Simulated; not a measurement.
# V4N4, r2SCAN: a self-consistent calculation at fixed positions

Program: an electronic-structure code (development build), plane waves with its own PAW datasets. The cell is strained, with displaced atoms. It was generated, and needn't be a real material.

## Input

Lengths are in Å, energies in eV and positions fractional. Keys for the starting density, mixing and convergence are left out.

```yaml
crystal:
  lattice:
    - [-0.077429, 0.086594, 4.206693]
    - [4.230598, 0.101066, -0.077429]
    - [2.177651, 4.364932, 2.151226]
  atoms:
    - { symbol: V, position: [0.986434, 0.996374, 0.01741] }
    - { symbol: V, position: [0.516345, 0.484559, 0.989523] }
    - { symbol: V, position: [0.717896, 0.228612, 0.511058] }
    - { symbol: V, position: [0.24576, 0.745224, 0.503531] }
    - { symbol: "N", position: [0.245669, 0.269774, 0.489259] }
    - { symbol: "N", position: [0.750895, 0.757771, 0.493808] }
    - { symbol: "N", position: [0.49346, 0.972183, 0.985166] }
    - { symbol: "N", position: [0.977799, 0.517464, 0.020422] }
kpoints:
  mp_grid: { grid: [5, 5, 4], shift: [0.5, 0.5, 0.0] }
magnetization:
  spin_polarized: false
scf:
  occupations: { method: gaussian, width: 0.2689 }
  lower_state_search: "off"
hamiltonian:
  pseudopotentials: { kind: paw }
  xc: r2scan
basis:
  ecutwfc: 500
```

## Result

- Free energy: -13215.8339 eV per cell, -1651.9792 eV per atom (its zero depends on the PAW datasets)
- Energy extrapolated to zero smearing: -13215.6940 eV per cell
- Valence electrons: 72
- k-points at the start of the run: 51
- Spin: not polarised

Electrons near each atom are the smooth valence density's integral over a sphere (radii in Å: V 1.40, N 1.02). The spheres may overlap, only waves up to 11 Å⁻¹ are summed, and the values aren't ionic charges.

| Atom | Electrons |
|---|---|
| V 1 | 12.72 |
| V 2 | 12.70 |
| V 3 | 12.80 |
| V 4 | 12.61 |
| N 5 | 4.99 |
| N 6 | 5.05 |
| N 7 | 5.02 |
| N 8 | 5.02 |

Long-wave Fourier components of the smooth valence density, as the integral over the cell of the density times exp(-iG·r), in electrons:

| h k l | d, Å | Re | Im |
|---|---|---|---|
| 0 0 1 | 4.265 | -0.08 | -0.10 |
| 0 1 1 | 3.861 | -0.31 | -0.43 |
| 1 0 1 | 3.834 | 1.03 | -0.28 |
| 0 1 0 | 3.715 | 0.70 | 0.53 |
| 1 0 0 | 3.708 | -1.55 | 1.97 |
| 1 -1 0 | 3.038 | -0.08 | -1.41 |
| 1 1 1 | 2.924 | 0.47 | -2.84 |
| 1 1 2 | 2.486 | 17.1 | 0.94 |
| 1 -1 -1 | 2.479 | 16.9 | -0.23 |
| 1 -1 1 | 2.469 | 17.0 | -2.62 |
| 0 1 2 | 2.414 | 0.08 | -0.95 |
| 1 0 2 | 2.402 | -0.33 | -2.08 |
| 1 1 0 | 2.344 | 15.9 | 3.08 |
| 1 0 -1 | 2.310 | 1.36 | 3.52 |

This state isn't known to be the ground state.
